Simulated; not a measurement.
# Na4H4, r2SCAN: a self-consistent calculation at fixed positions

Program: an electronic-structure code (development build), plane waves with its own PAW datasets. The cell is strained, with displaced atoms. It was generated, and needn't be a real material.

## Input

Lengths are in Å, energies in eV and positions fractional. Keys for the starting density, mixing and convergence are left out.

```yaml
crystal:
  lattice:
    - [-2.5067, -0.047653, 2.476758]
    - [2.45254, -4.85226, 2.517906]
    - [2.710791, 5.015204, 2.585543]
  atoms:
    - { symbol: Na, position: [0.980873, 0.026461, 0.9911] }
    - { symbol: Na, position: [0.012637, 0.526074, 0.534671] }
    - { symbol: Na, position: [0.483877, 0.975529, 0.487115] }
    - { symbol: Na, position: [0.48522, 0.454395, 0.98437] }
    - { symbol: H, position: [0.966076, 0.232807, 0.755896] }
    - { symbol: H, position: [0.004246, 0.761424, 0.281934] }
    - { symbol: H, position: [0.487061, 0.270638, 0.266491] }
    - { symbol: H, position: [0.474771, 0.778752, 0.805566] }
kpoints:
  mp_grid: { grid: [5, 3, 3], shift: [0.5, 0.0, 0.5] }
magnetization:
  spin_polarized: false
scf:
  occupations: { method: gaussian, width: 0.125 }
  lower_state_search: "off"
hamiltonian:
  pseudopotentials: { kind: paw }
  xc: r2scan
basis:
  ecutwfc: 500
```

## Result

- Free energy: -6020.1065 eV per cell, -752.5133 eV per atom (its zero depends on the PAW datasets)
- Energy extrapolated to zero smearing: -6020.1065 eV per cell
- Valence electrons: 40
- k-points at the start of the run: 23
- Spin: not polarised

Electrons near each atom are the smooth valence density's integral over a sphere (radii in Å: Na 1.40, H 0.66). The spheres may overlap, only waves up to 11 Å⁻¹ are summed, and the values aren't ionic charges.

| Atom | Electrons |
|---|---|
| Na 1 | 8.25 |
| Na 2 | 8.21 |
| Na 3 | 8.23 |
| Na 4 | 8.22 |
| H 5 | 0.63 |
| H 6 | 0.62 |
| H 7 | 0.61 |
| H 8 | 0.62 |

Long-wave Fourier components of the smooth valence density, as its integral over the cell times exp(-iG·r), in electrons:

| h k l | d, Å | Re | Im |
|---|---|---|---|
| 0 0 1 | 5.974 | 0.24 | 2.24 |
| 0 1 0 | 5.719 | 0.49 | -1.04 |
| 0 1 -1 | 4.929 | -0.04 | -3.45 |
| 0 1 1 | 3.627 | 0.28 | -7.27 |
| 1 0 0 | 3.523 | 0.00 | -1.13 |
| 1 0 -1 | 3.068 | -0.15 | -0.40 |
| 0 1 -2 | 3.046 | 0.51 | -4.14 |
| 1 1 0 | 3.009 | 0.31 | 2.11 |
| 1 0 1 | 3.001 | -0.28 | 3.09 |
| 1 -1 0 | 2.990 | -0.52 | 0.37 |
| 0 0 2 | 2.987 | 22.6 | 1.43 |
| 0 2 -1 | 2.943 | -1.30 | -0.24 |
| 1 1 -1 | 2.903 | 22.8 | 1.45 |
| 0 2 0 | 2.860 | 21.0 | 1.72 |

This state isn't known to be the ground state.
